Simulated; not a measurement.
# Ni4Si2O8, a composed functional: a self-consistent calculation at fixed positions

Program: an electronic-structure code (development build), plane waves with its own PAW datasets. The cell is strained, with displaced atoms. It was generated, and needn't be a real material.

## Input

Lengths are in Å, energies in eV and positions fractional. Keys for the starting density, mixing and convergence are left out.

```yaml
crystal:
  lattice:
    - [-0.006237, 3.93394, 4.077433]
    - [3.87998, 0.102544, 3.968653]
    - [4.030649, 3.975829, -0.048125]
  atoms:
    - { symbol: Ni, position: [0.510822, 0.491751, 0.49574] }
    - { symbol: Ni, position: [0.982705, 0.497861, 0.511603] }
    - { symbol: Ni, position: [0.502485, 0.49172, 0.003845] }
    - { symbol: Ni, position: [0.514704, 0.983559, 0.499045] }
    - { symbol: Si, position: [0.124732, 0.126344, 0.127052] }
    - { symbol: Si, position: [0.871153, 0.883288, 0.871444] }
    - { symbol: O, position: [0.24161, 0.240735, 0.24504] }
    - { symbol: O, position: [0.234334, 0.754476, 0.756087] }
    - { symbol: O, position: [0.23556, 0.264897, 0.764674] }
    - { symbol: O, position: [0.746753, 0.234798, 0.761356] }
    - { symbol: O, position: [0.781896, 0.247917, 0.240836] }
    - { symbol: O, position: [0.754386, 0.751, 0.756625] }
    - { symbol: O, position: [0.236744, 0.76319, 0.244954] }
    - { symbol: O, position: [0.755461, 0.761348, 0.225771] }
kpoints:
  mp_grid: { grid: [4, 4, 4], shift: [0.0, 0.0, 0.5] }
magnetization:
  spin_polarized: false
scf:
  occupations: { method: fermi_dirac }
  lower_state_search: "off"
hamiltonian:
  pseudopotentials: { kind: paw }
  xc: { exchange: slater, correlation: lda }
basis:
  ecutwfc: 420
```

## Result

- Free energy: -28751.6612 eV per cell, -2053.6901 eV per atom (its zero depends on the PAW datasets)
- Energy extrapolated to zero smearing: -28751.3525 eV per cell
- Valence electrons: 128
- k-points at the start of the run: 32
- Spin: not polarised

Electrons near each atom are the smooth valence density's integral over a sphere (radii in Å: Ni 1.38, Si 1.40, O 0.95). The spheres may overlap, only waves up to 11 Å⁻¹ are summed, and the values aren't ionic charges.

| Atom | Electrons |
|---|---|
| Ni 1 | 18.04 |
| Ni 2 | 18.07 |
| Ni 3 | 18.02 |
| Ni 4 | 17.99 |
| Si 5 | 7.37 |
| Si 6 | 7.05 |
| O 7 | 5.83 |
| O 8 | 5.78 |
| O 9 | 5.76 |
| O 10 | 5.90 |
| O 11 | 5.86 |
| O 12 | 5.81 |
| O 13 | 5.82 |
| O 14 | 5.81 |

Long-wave Fourier components of the smooth valence density, as its integral over the cell times exp(-iG·r), in electrons:

| h k l | d, Å | Re | Im |
|---|---|---|---|
| 0 0 1 | 4.674 | -25.7 | 0.26 |
| 1 0 0 | 4.605 | -25.3 | 4.41 |
| 1 1 1 | 4.602 | 25.4 | 1.11 |
| 0 1 0 | 4.443 | -26.8 | -0.29 |
| 1 1 0 | 4.044 | 0.06 | -1.56 |
| 0 1 1 | 3.954 | -0.06 | -2.69 |
| 1 0 1 | 3.901 | -0.13 | -2.10 |
| 1 0 -1 | 2.885 | 2.06 | -3.73 |
| 2 1 1 | 2.831 | -2.04 | 1.10 |
| 1 1 2 | 2.830 | -1.83 | 0.85 |
| 0 1 -1 | 2.785 | 1.69 | -0.01 |
| 1 2 1 | 2.773 | -1.52 | 3.05 |
| 1 -1 0 | 2.727 | 1.63 | -0.26 |
| 2 1 0 | 2.455 | -24.5 | -3.26 |

This state isn't known to be the ground state.
